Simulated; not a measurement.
# S8Yb4Li4, PBE: a self-consistent calculation at fixed positions

Program: an electronic-structure code (development build), plane waves with its own PAW datasets. The cell is a known structure type with other elements put in, then strained and with its atoms displaced. It was generated, and needn't be a real material.

## Input

Lengths are in Å, energies in eV and positions fractional. Keys for the starting density, mixing and convergence are left out.

```yaml
crystal:
  lattice:
    - [6.682376, -0.048319, 0.054396]
    - [-0.049, 6.952401, 0.241648]
    - [-3.179139, 0.235499, 6.142025]
  atoms:
    - { symbol: S, position: [0.441681, 0.378033, 0.250503] }
    - { symbol: S, position: [0.56854, 0.906478, 0.239952] }
    - { symbol: S, position: [0.562571, 0.594512, 0.7375] }
    - { symbol: S, position: [0.427948, 0.102726, 0.746874] }
    - { symbol: S, position: [0.998425, 0.171611, 0.178976] }
    - { symbol: S, position: [0.011048, 0.654751, 0.339275] }
    - { symbol: S, position: [0.988163, 0.811602, 0.834757] }
    - { symbol: S, position: [0.976941, 0.351374, 0.661243] }
    - { symbol: Yb, position: [0.247939, 0.148599, 0.983286] }
    - { symbol: Yb, position: [0.772504, 0.631396, 0.543] }
    - { symbol: Yb, position: [0.765769, 0.87991, 0.021761] }
    - { symbol: Yb, position: [0.227185, 0.347723, 0.465605] }
    - { symbol: Li, position: [0.284226, 0.651262, 0.0416] }
    - { symbol: Li, position: [0.717474, 0.131863, 0.457316] }
    - { symbol: Li, position: [0.717386, 0.35058, 0.934416] }
    - { symbol: Li, position: [0.278112, 0.849743, 0.539515] }
kpoints:
  mp_grid: { grid: [3, 3, 3], shift: [0.0, 0.0, 0.5] }
magnetization:
  spin_polarized: false
scf:
  occupations: { method: fermi_dirac }
  lower_state_search: "off"
hamiltonian:
  pseudopotentials: { kind: paw }
  xc: pbe
basis:
  ecutwfc: 420
```

## Result

- Free energy: -63234.5149 eV per cell, -3952.1572 eV per atom (its zero depends on the PAW datasets)
- Energy extrapolated to zero smearing: -63234.2054 eV per cell
- Valence electrons: 156
- k-points at the start of the run: 14
- Spin: not polarised

Electrons near each atom are the smooth valence density's integral over a sphere (radii in Å: S 1.32, Yb 1.40, Li 1.40). The spheres may overlap, only waves up to 11 Å⁻¹ are summed, and the values aren't ionic charges.

| Atom | Electrons |
|---|---|
| S 1 | 5.57 |
| S 2 | 5.58 |
| S 3 | 5.56 |
| S 4 | 5.63 |
| S 5 | 5.65 |
| S 6 | 5.55 |
| S 7 | 5.63 |
| S 8 | 5.66 |
| Yb 9 | 22.36 |
| Yb 10 | 22.63 |
| Yb 11 | 22.38 |
| Yb 12 | 22.53 |
| Li 13 | 3.10 |
| Li 14 | 3.09 |
| Li 15 | 3.27 |
| Li 16 | 3.02 |

Long-wave Fourier components of the smooth valence density, as its integral over the cell times exp(-iG·r), in electrons:

| h k l | d, Å | Re | Im |
|---|---|---|---|
| 0 1 0 | 6.939 | 0.53 | -4.81 |
| 0 0 1 | 6.157 | 0.01 | 0.53 |
| 1 0 0 | 5.959 | 8.05 | 0.72 |
| 1 0 -1 | 5.786 | 2.03 | 0.32 |
| 0 1 1 | 4.772 | 45.5 | -3.73 |
| 1 1 0 | 4.564 | -59.9 | 2.34 |
| 1 -1 -1 | 4.550 | -7.96 | 3.13 |
| 1 -1 0 | 4.479 | 52.8 | -1.52 |
| 0 1 -1 | 4.455 | 54.1 | 2.95 |
| 1 1 -1 | 4.345 | -5.33 | 6.39 |
| 1 0 1 | 3.553 | -8.23 | -0.17 |
| 0 2 0 | 3.470 | -16.4 | -0.56 |
| 1 0 -2 | 3.443 | -10.6 | -2.43 |
| 2 0 -1 | 3.339 | 1.70 | 4.31 |

This state isn't known to be the ground state.
